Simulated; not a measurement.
# Ge4N4Li8, r2SCAN: a self-consistent calculation at fixed positions

Program: an electronic-structure code (development build), plane waves with its own PAW datasets. The cell is a known structure type with other elements put in, at an estimated volume. It was generated, and needn't be a real material.

## Input

Lengths are in Å, energies in eV and positions fractional. Keys for the starting density, mixing and convergence are left out.

```yaml
crystal:
  lattice:
    - [4.14584, 0.0, 0.0]
    - [-2.07292, 3.590408, 0.0]
    - [-2.07292, 1.196803, 13.288493]
  atoms:
    - { symbol: Ge, position: [0.28318, 0.71682, 0.84944] }
    - { symbol: Ge, position: [0.71682, 0.28318, 0.15056] }
    - { symbol: Ge, position: [0.52957, 0.47043, 0.58871] }
    - { symbol: Ge, position: [0.47043, 0.52957, 0.41129] }
    - { symbol: "N", position: [0.96525, 0.03475, 0.89585] }
    - { symbol: "N", position: [0.03475, 0.96525, 0.10415] }
    - { symbol: "N", position: [0.21964, 0.78036, 0.65882] }
    - { symbol: "N", position: [0.78036, 0.21964, 0.34118] }
    - { symbol: Li, position: [0.59294, 0.40706, 0.77882] }
    - { symbol: Li, position: [0.40706, 0.59294, 0.22118] }
    - { symbol: Li, position: [0.9038, 0.0962, 0.7115] }
    - { symbol: Li, position: [0.0962, 0.9038, 0.2885] }
    - { symbol: Li, position: [0.1586, 0.8414, 0.4757] }
    - { symbol: Li, position: [0.8414, 0.1586, 0.5243] }
    - { symbol: Li, position: [0.3451, 0.6549, 0.0352] }
    - { symbol: Li, position: [0.6549, 0.3451, 0.9648] }
kpoints:
  mp_grid: { grid: [5, 5, 2], shift: [0.0, 0.0, 0.5] }
magnetization:
  spin_polarized: false
scf:
  occupations: { method: cold, width: 0.0164 }
  lower_state_search: "off"
hamiltonian:
  pseudopotentials: { kind: paw }
  xc: r2scan
basis:
  ecutwfc: 500
```

## Result

- Free energy: -20383.5955 eV per cell, -1273.9747 eV per atom (its zero depends on the PAW datasets)
- Energy extrapolated to zero smearing: -20383.5956 eV per cell
- Valence electrons: 100
- k-points at the start of the run: 15
- Spin: not polarised

Electrons near each atom are the smooth valence density's integral over a sphere (radii in Å: Ge 1.40, N 1.02, Li 1.40). The spheres may overlap, only waves up to 11 Å⁻¹ are summed, and the values aren't ionic charges.

| Atom | Electrons |
|---|---|
| Ge 1 | 12.77 |
| Ge 2 | 12.77 |
| Ge 3 | 13.05 |
| Ge 4 | 13.05 |
| N 5 | 4.43 |
| N 6 | 4.43 |
| N 7 | 4.41 |
| N 8 | 4.41 |
| Li 9 | 2.92 |
| Li 10 | 2.92 |
| Li 11 | 2.74 |
| Li 12 | 2.74 |
| Li 13 | 3.02 |
| Li 14 | 3.02 |
| Li 15 | 2.76 |
| Li 16 | 2.76 |

Long-wave Fourier components of the smooth valence density, as its integral over the cell times exp(-iG·r), in electrons:

| h k l | d, Å | Re | Im |
|---|---|---|---|
| 0 0 1 | 13.289 | -5.17 | 0.00 |
| 0 0 2 | 6.644 | 2.05 | 0.00 |
| 0 0 3 | 4.429 | -14.3 | 0.00 |
| 0 1 0 | 3.576 | -16.3 | 0.00 |
| 1 0 0 | 3.576 | -16.3 | 0.00 |
| 1 -1 -1 | 3.576 | -16.2 | 0.00 |
| 0 1 1 | 3.534 | 0.29 | 0.00 |
| 1 0 -1 | 3.534 | 0.29 | 0.00 |
| 1 -1 0 | 3.534 | 0.29 | 0.00 |
| 0 1 -1 | 3.378 | 28.1 | 0.00 |
| 1 0 1 | 3.378 | 28.1 | 0.00 |
| 1 -1 -2 | 3.378 | 28.1 | 0.00 |
| 0 0 4 | 3.322 | -29.2 | 0.00 |
| 0 1 2 | 3.274 | -20.0 | 0.00 |

This state isn't known to be the ground state.
